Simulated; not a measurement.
# C2H6, HSE06: a self-consistent calculation at fixed positions

Program: an electronic-structure code (development build), plane waves with its own PAW datasets. The system is an isolated atom, molecule or cluster in a periodic box.

## Input

Lengths are in Å, energies in eV and positions fractional. Keys for the starting density, mixing and convergence are left out.

```yaml
crystal:
  lattice:
    - [12.357956, 0.0, 0.0]
    - [0.0, 12.823871, 0.0]
    - [0.0, 0.0, 12.245953]
  atoms:
    - { symbol: C, position: [0.513036595, 0.456128164, 0.480955475] }
    - { symbol: C, position: [0.476234276, 0.553048275, 0.541351324] }
    - { symbol: H, position: [0.471803601, 0.451194685, 0.40581981] }
    - { symbol: H, position: [0.597858228, 0.455457443, 0.477976011] }
    - { symbol: H, position: [0.489736531, 0.387531219, 0.534287867] }
    - { symbol: H, position: [0.53450923, 0.586696968, 0.59418019] }
    - { symbol: H, position: [0.453821147, 0.612468781, 0.480122536] }
    - { symbol: H, position: [0.402141772, 0.539384577, 0.588277678] }
kpoints:
  mp_grid: { grid: [1, 1, 1], shift: [0, 0, 0] }
magnetization:
  spin_polarized: false
scf:
  occupations: { method: fixed }
hamiltonian:
  pseudopotentials: { kind: paw }
  xc: hse06
basis:
  ecutwfc: 420
```

## Result

- Free energy: -598.9394 eV per cell, -74.8674 eV per atom (its zero depends on the PAW datasets)
- Valence electrons: 14
- k-points at the start of the run: 1
- Spin: not polarised

Electrons near each atom are the smooth valence density's integral over a sphere (radii in Å: C 1.06, H 0.66). The spheres may overlap, only waves up to 11 Å⁻¹ are summed, and the values aren't ionic charges.

| Atom | Electrons |
|---|---|
| C 1 | 4.69 |
| C 2 | 4.67 |
| H 3 | 0.93 |
| H 4 | 0.94 |
| H 5 | 0.84 |
| H 6 | 0.92 |
| H 7 | 0.87 |
| H 8 | 0.88 |

Long-wave Fourier components of the smooth valence density, as its integral over the cell times exp(-iG·r), in electrons:

| h k l | d, Å | Re | Im |
|---|---|---|---|
| 0 1 0 | 12.824 | -12.5 | 0.39 |
| 1 0 0 | 12.358 | -13.1 | -0.56 |
| 0 0 1 | 12.246 | -12.9 | 1.00 |
| 1 1 0 | 8.899 | 12.3 | 0.13 |
| 1 -1 0 | 8.899 | 11.2 | 0.82 |
| 0 1 1 | 8.857 | 10.7 | -1.15 |
| 0 1 -1 | 8.857 | 12.4 | 0.56 |
| 1 0 1 | 8.698 | 12.5 | -0.43 |
| 1 0 -1 | 8.698 | 11.8 | 1.36 |
| 1 1 1 | 7.199 | -10.9 | 0.67 |
| 1 1 -1 | 7.199 | -11.8 | -0.92 |
| 1 -1 1 | 7.199 | -11.4 | 0.10 |
| 1 -1 -1 | 7.199 | -9.22 | -1.36 |
| 0 2 0 | 6.412 | 8.84 | -0.57 |

This state isn't known to be the ground state.
